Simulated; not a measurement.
# Ba3V2O8, r2SCAN: a self-consistent calculation at fixed positions

Program: an electronic-structure code (development build), plane waves with its own PAW datasets. The cell matches entry 4305862 of the Crystallography Open Database, at 1.050 times its volume per atom.

## Input

Lengths are in Å, energies in eV and positions fractional. Keys for the starting density, mixing and convergence are left out.

```yaml
crystal:
  lattice:
    - [2.94262, 5.096752, 0.0]
    - [-2.94262, 5.096752, 0.0]
    - [0.0, -3.397835, 7.223056]
  atoms:
    - { symbol: Ba, position: [0.0, 0.0, 0.0] }
    - { symbol: Ba, position: [0.2053, 0.2053, 0.6159] }
    - { symbol: Ba, position: [0.7947, 0.7947, 0.3841] }
    - { symbol: V, position: [0.4076, 0.4076, 0.2228] }
    - { symbol: V, position: [0.5924, 0.5924, 0.7772] }
    - { symbol: O, position: [0.328, 0.328, 0.984] }
    - { symbol: O, position: [0.672, 0.672, 0.016] }
    - { symbol: O, position: [0.7264, 0.2398, 0.6926] }
    - { symbol: O, position: [0.7264, 0.7264, 0.6926] }
    - { symbol: O, position: [0.2398, 0.7264, 0.6926] }
    - { symbol: O, position: [0.2736, 0.7602, 0.3074] }
    - { symbol: O, position: [0.7602, 0.2736, 0.3074] }
    - { symbol: O, position: [0.2736, 0.2736, 0.3074] }
kpoints:
  mp_grid: { grid: [4, 4, 3], shift: [0.0, 0.0, 0.5] }
magnetization:
  spin_polarized: false
scf:
  occupations: { method: fermi_dirac }
  lower_state_search: "off"
hamiltonian:
  pseudopotentials: { kind: paw }
  xc: r2scan
basis:
  ecutwfc: 500
```

## Result

- Free energy: -28295.9302 eV per cell, -2176.6100 eV per atom (its zero depends on the PAW datasets)
- Energy extrapolated to zero smearing: -28295.9302 eV per cell
- Valence electrons: 104
- k-points at the start of the run: 17
- Spin: not polarised

Electrons near each atom are the smooth valence density's integral over a sphere (radii in Å: Ba 1.40, V 1.40, O 0.95). The spheres may overlap, only waves up to 11 Å⁻¹ are summed, and the values aren't ionic charges.

| Atom | Electrons |
|---|---|
| Ba 1 | 7.31 |
| Ba 2 | 7.33 |
| Ba 3 | 7.33 |
| V 4 | 14.30 |
| V 5 | 14.30 |
| O 6 | 5.69 |
| O 7 | 5.69 |
| O 8 | 5.69 |
| O 9 | 5.69 |
| O 10 | 5.69 |
| O 11 | 5.69 |
| O 12 | 5.69 |
| O 13 | 5.69 |

Long-wave Fourier components of the smooth valence density, as its integral over the cell times exp(-iG·r), in electrons:

| h k l | d, Å | Re | Im |
|---|---|---|---|
| 0 0 1 | 7.223 | -0.71 | 0.00 |
| 0 1 0 | 4.961 | -15.5 | 0.00 |
| 1 0 0 | 4.961 | -15.5 | 0.00 |
| 1 1 -1 | 4.961 | -15.5 | 0.00 |
| 0 1 -1 | 4.612 | 8.87 | 0.00 |
| 1 0 -1 | 4.612 | 8.87 | 0.00 |
| 1 1 0 | 4.612 | 8.87 | 0.00 |
| 0 1 1 | 3.712 | -16.1 | 0.00 |
| 1 0 1 | 3.712 | -16.1 | 0.00 |
| 1 1 -2 | 3.712 | -16.1 | 0.00 |
| 0 0 2 | 3.611 | -24.4 | 0.00 |
| 0 1 -2 | 3.302 | 18.1 | 0.00 |
| 1 0 -2 | 3.302 | 18.1 | 0.00 |
| 1 1 1 | 3.302 | 18.1 | 0.00 |

This state isn't known to be the ground state.
